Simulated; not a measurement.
# Al2Se6, PBE: a self-consistent calculation at fixed positions

Program: an electronic-structure code (development build), plane waves with its own PAW datasets. The cell is a known structure type with other elements put in, at an estimated volume. It was generated, and needn't be a real material.

## Input

Lengths are in Å, energies in eV and positions fractional. Keys for the starting density, mixing and convergence are left out.

```yaml
crystal:
  lattice:
    - [3.150171, 5.456246, 0.0]
    - [-3.150171, 5.456246, 0.0]
    - [0.0, -3.637497, 5.571468]
  atoms:
    - { symbol: Al, position: [0.0, 0.0, 0.0] }
    - { symbol: Al, position: [0.5, 0.5, 0.5] }
    - { symbol: Se, position: [0.878, 0.622, 0.75] }
    - { symbol: Se, position: [0.25, 0.878, 0.75] }
    - { symbol: Se, position: [0.622, 0.25, 0.75] }
    - { symbol: Se, position: [0.122, 0.378, 0.25] }
    - { symbol: Se, position: [0.75, 0.122, 0.25] }
    - { symbol: Se, position: [0.378, 0.75, 0.25] }
kpoints:
  mp_grid: { grid: [4, 4, 3], shift: [0.5, 0.5, 0.0] }
magnetization:
  spin_polarized: false
scf:
  occupations: { method: fermi_dirac }
  lower_state_search: "off"
hamiltonian:
  pseudopotentials: { kind: paw }
  xc: pbe
basis:
  ecutwfc: 420
```

## Result

- Free energy: -33888.7824 eV per cell, -4236.0978 eV per atom (its zero depends on the PAW datasets)
- Energy extrapolated to zero smearing: -33888.6272 eV per cell
- Valence electrons: 102
- k-points at the start of the run: 16
- Spin: not polarised

Electrons near each atom are the smooth valence density's integral over a sphere (radii in Å: Al 1.40, Se 1.40). The spheres may overlap, only waves up to 11 Å⁻¹ are summed, and the values aren't ionic charges.

| Atom | Electrons |
|---|---|
| Al 1 | 2.54 |
| Al 2 | 2.54 |
| Se 3 | 14.86 |
| Se 4 | 14.86 |
| Se 5 | 14.86 |
| Se 6 | 14.86 |
| Se 7 | 14.86 |
| Se 8 | 14.86 |

Long-wave Fourier components of the smooth valence density, as its integral over the cell times exp(-iG·r), in electrons:

| h k l | d, Å | Re | Im |
|---|---|---|---|
| 0 1 -1 | 4.569 | 13.0 | 0.00 |
| 1 0 -1 | 4.569 | 13.0 | 0.00 |
| 1 1 0 | 4.569 | 13.0 | 0.00 |
| 0 1 1 | 3.317 | -7.51 | 0.00 |
| 1 0 1 | 3.317 | -7.51 | 0.00 |
| 1 1 -2 | 3.317 | -7.50 | 0.00 |
| 1 2 -1 | 3.150 | -30.6 | 0.00 |
| 1 -1 0 | 3.150 | -30.6 | 0.00 |
| 2 1 -1 | 3.150 | -30.6 | 0.00 |
| 0 0 2 | 2.786 | -61.3 | 0.00 |
| 1 2 0 | 2.742 | 49.7 | 0.00 |
| 1 2 -2 | 2.742 | -49.7 | 0.00 |
| 1 -1 1 | 2.742 | 49.7 | 0.00 |
| 1 -1 -1 | 2.742 | -49.7 | 0.00 |

This state isn't known to be the ground state.
